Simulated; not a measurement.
# CoO2, r2SCAN with spin-orbit coupling: a self-consistent calculation at fixed positions

Program: an electronic-structure code (development build), plane waves with its own PAW datasets. The cell is a crystal's, with a point defect. It was generated, and needn't be a real material.

## Input

Lengths are in Å, energies in eV and positions fractional. Keys for the starting density, mixing and convergence are left out.

```yaml
crystal:
  lattice:
    - [1.335212, 2.327435, -0.014035]
    - [-1.352272, 2.337284, -0.01827]
    - [0.014557, -1.593979, 5.723989]
  atoms:
    - { symbol: Co, position: [0.476525, 0.548297, 0.490807], spin: 3, spin_axis: [0.49761, 0.86739, -0.00523] }
    - { symbol: O, position: [0.126933, 0.096744, 0.32585] }
    - { symbol: O, position: [0.923651, 0.887219, 0.616778] }
kpoints:
  mp_grid: { grid: [8, 8, 3], shift: [0.5, 0.5, 0.0] }
magnetization:
  noncollinear: true
  spin_orbit: true
scf:
  occupations: { method: gaussian, width: 0.0137 }
hamiltonian:
  pseudopotentials: { kind: paw_fr }
  xc: r2scan
basis:
  ecutwfc: 500
```

## Result

- Free energy: -6263.6709 eV per cell, -2087.8903 eV per atom (its zero depends on the PAW datasets)
- Energy extrapolated to zero smearing: -6263.6709 eV per cell
- Valence electrons: 29
- k-points at the start of the run: 192
- Spin: spinor wavefunctions
- Total spin moment of the cell: about (0.5, 0.9, 0.0) μB

Electrons near each atom are the smooth valence density's integral over a sphere (radii in Å: Co 1.39, O 0.95). The spheres may overlap, only waves up to 11 Å⁻¹ are summed, and the values aren't ionic charges. The spin moments are the program's own, under a smooth weight round each atom that overlaps its neighbours', so an atom can show some of a neighbour's spin and they needn't add up to the total.

| Atom | Electrons | Spin moment (x, y, z), μB |
|---|---|---|
| Co 1 | 20.15 | 0.38, 0.66, -0.01 |
| O 2 | 5.80 | 0.09, 0.16, 0.00 |
| O 3 | 6.03 | 0.22, 0.38, 0.00 |

Long-wave Fourier components of the smooth valence density, as the integral over the cell of the density times exp(-iG·r), in electrons:

| h k l | d, Å | Re | Im |
|---|---|---|---|
| 0 0 1 | 5.713 | -21.8 | -2.13 |
| 0 0 2 | 2.856 | 9.99 | 0.60 |
| 1 1 -1 | 2.315 | -6.29 | 1.02 |
| 0 1 0 | 2.312 | -4.45 | 3.49 |
| 1 0 0 | 2.299 | -4.83 | -2.48 |
| 0 1 -1 | 2.259 | 9.83 | -3.70 |
| 1 0 -1 | 2.243 | 10.3 | 0.95 |
| 1 1 0 | 2.243 | 12.2 | -1.82 |
| 1 1 -2 | 2.060 | 3.80 | 0.25 |
| 0 1 1 | 2.043 | 3.52 | -3.77 |
| 1 0 1 | 2.037 | 3.51 | 1.88 |
| 0 1 -2 | 1.939 | -12.9 | 5.19 |
| 1 0 -2 | 1.926 | -13.1 | 1.95 |
| 1 1 1 | 1.916 | -14.4 | 0.51 |

This state isn't known to be the ground state.
